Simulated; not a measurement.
# YSrS2, r2SCAN: a self-consistent calculation at fixed positions

Program: an electronic-structure code (development build), plane waves with its own PAW datasets. The cell is a known structure type with other elements put in, at an estimated volume. It was generated, and needn't be a real material.

## Input

Lengths are in Å, energies in eV and positions fractional. Keys for the starting density, mixing and convergence are left out.

```yaml
crystal:
  lattice:
    - [3.927012, 0.0, 0.0]
    - [-1.963506, 3.400894, 0.0]
    - [0.0, -2.267259, 7.123099]
  atoms:
    - { symbol: "Y", position: [0.5, 0.0, 0.5] }
    - { symbol: Sr, position: [0.0, 0.0, 0.0] }
    - { symbol: S, position: [0.23444, 0.46888, 0.70332] }
    - { symbol: S, position: [0.76556, 0.53112, 0.29668] }
kpoints:
  mp_grid: { grid: [5, 6, 3], shift: [0.0, 0.5, 0.5] }
magnetization:
  spin_polarized: false
scf:
  occupations: { method: methfessel_paxton, width: 0.0806 }
  lower_state_search: "off"
hamiltonian:
  pseudopotentials: { kind: paw }
  xc: r2scan
basis:
  ecutwfc: 500
```

## Result

- Free energy: -9235.4430 eV per cell, -2308.8607 eV per atom (its zero depends on the PAW datasets)
- Energy extrapolated to zero smearing: -9235.4427 eV per cell
- Valence electrons: 33
- k-points at the start of the run: 45
- Spin: not polarised

Electrons near each atom are the smooth valence density's integral over a sphere (radii in Å: Y 1.40, Sr 1.40, S 1.32). The spheres may overlap, only waves up to 11 Å⁻¹ are summed, and the values aren't ionic charges.

| Atom | Electrons |
|---|---|
| Y 1 | 8.96 |
| Sr 2 | 8.05 |
| S 3 | 5.49 |
| S 4 | 5.49 |

Long-wave Fourier components of the smooth valence density, as its integral over the cell times exp(-iG·r), in electrons:

| h k l | d, Å | Re | Im |
|---|---|---|---|
| 0 0 1 | 7.123 | -4.02 | 0.00 |
| 0 0 2 | 3.562 | 5.97 | 0.00 |
| 1 0 0 | 3.359 | -0.06 | 0.00 |
| 1 -1 0 | 3.359 | -0.05 | 0.00 |
| 0 1 -1 | 3.359 | -0.06 | 0.00 |
| 1 0 -1 | 3.241 | 4.76 | 0.00 |
| 1 -1 1 | 3.241 | 4.76 | 0.00 |
| 0 1 0 | 3.241 | 4.76 | 0.00 |
| 0 1 -2 | 2.869 | 14.0 | 0.00 |
| 1 0 1 | 2.869 | 14.0 | 0.00 |
| 1 -1 -1 | 2.869 | 14.0 | 0.00 |
| 1 0 -2 | 2.661 | 1.41 | 0.00 |
| 1 -1 2 | 2.661 | 1.41 | 0.00 |
| 0 1 1 | 2.661 | 1.40 | 0.00 |

This state isn't known to be the ground state.
